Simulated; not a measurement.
# Al2AuS4, a composed functional: a self-consistent calculation at fixed positions

Program: an electronic-structure code (development build), plane waves with its own PAW datasets. The cell is a crystal's, with a point defect. It was generated, and needn't be a real material.

## Input

Lengths are in Å, energies in eV and positions fractional. Keys for the starting density, mixing and convergence are left out.

```yaml
crystal:
  lattice:
    - [0.094116, 5.426805, -0.078804]
    - [5.431566, 0.094116, 0.007779]
    - [2.755569, 2.834124, -5.110881]
  atoms:
    - { symbol: Al, position: [0.460998, 0.472525, 0.044286] }
    - { symbol: Au, position: [0.9563, 0.949362, 0.074426] }
    - { symbol: Al, position: [0.76599, 0.206456, 0.561725] }
    - { symbol: S, position: [0.344101, 0.417381, 0.744609] }
    - { symbol: S, position: [0.602852, 0.115978, 0.312618] }
    - { symbol: S, position: [0.940752, 0.820682, 0.706259] }
    - { symbol: S, position: [0.102053, 0.618875, 0.276405] }
kpoints:
  mp_grid: { grid: [4, 4, 4], shift: [0.0, 0.0, 0.5] }
magnetization:
  spin_polarized: false
scf:
  occupations: { method: gaussian, width: 0.0204 }
  lower_state_search: "off"
hamiltonian:
  pseudopotentials: { kind: paw }
  xc: { exchange: { pbe: 0.56, rpbe: 0.44 }, correlation: pbe }
total_charge: 1
basis:
  ecutwfc: 420
```

## Result

- Free energy: -17855.9317 eV per cell, -2550.8474 eV per atom (its zero depends on the PAW datasets)
- Energy extrapolated to zero smearing: -17855.9307 eV per cell
- Valence electrons: 48
- k-points at the start of the run: 32
- Spin: not polarised

Electrons near each atom are the smooth valence density's integral over a sphere (radii in Å: Al 1.40, Au 1.40, S 1.32). The spheres may overlap, only waves up to 11 Å⁻¹ are summed, and the values aren't ionic charges.

| Atom | Electrons |
|---|---|
| Al 1 | 2.06 |
| Au 2 | 18.02 |
| Al 3 | 2.11 |
| S 4 | 5.10 |
| S 5 | 5.36 |
| S 6 | 5.15 |
| S 7 | 5.70 |

Long-wave Fourier components of the smooth valence density, as its integral over the cell times exp(-iG·r), in electrons:

| h k l | d, Å | Re | Im |
|---|---|---|---|
| 0 0 1 | 5.074 | 10.3 | -6.73 |
| 1 0 1 | 4.841 | 14.8 | -3.85 |
| 0 1 0 | 4.794 | 11.8 | 5.07 |
| 0 1 1 | 4.780 | 11.5 | -2.89 |
| 1 0 0 | 4.726 | 15.2 | 3.22 |
| 1 1 1 | 3.905 | 13.8 | 0.83 |
| 1 -1 0 | 3.772 | 12.5 | -1.71 |
| 1 1 2 | 3.122 | 11.5 | -14.6 |
| 1 1 0 | 3.067 | 10.1 | 17.6 |
| 1 -1 1 | 3.061 | 12.1 | 3.88 |
| 1 -1 -1 | 2.994 | 12.1 | -3.74 |
| 1 0 2 | 2.908 | 7.63 | -6.91 |
| 0 1 -1 | 2.876 | 7.52 | 8.79 |
| 0 1 2 | 2.866 | 11.9 | -7.48 |

This state isn't known to be the ground state.
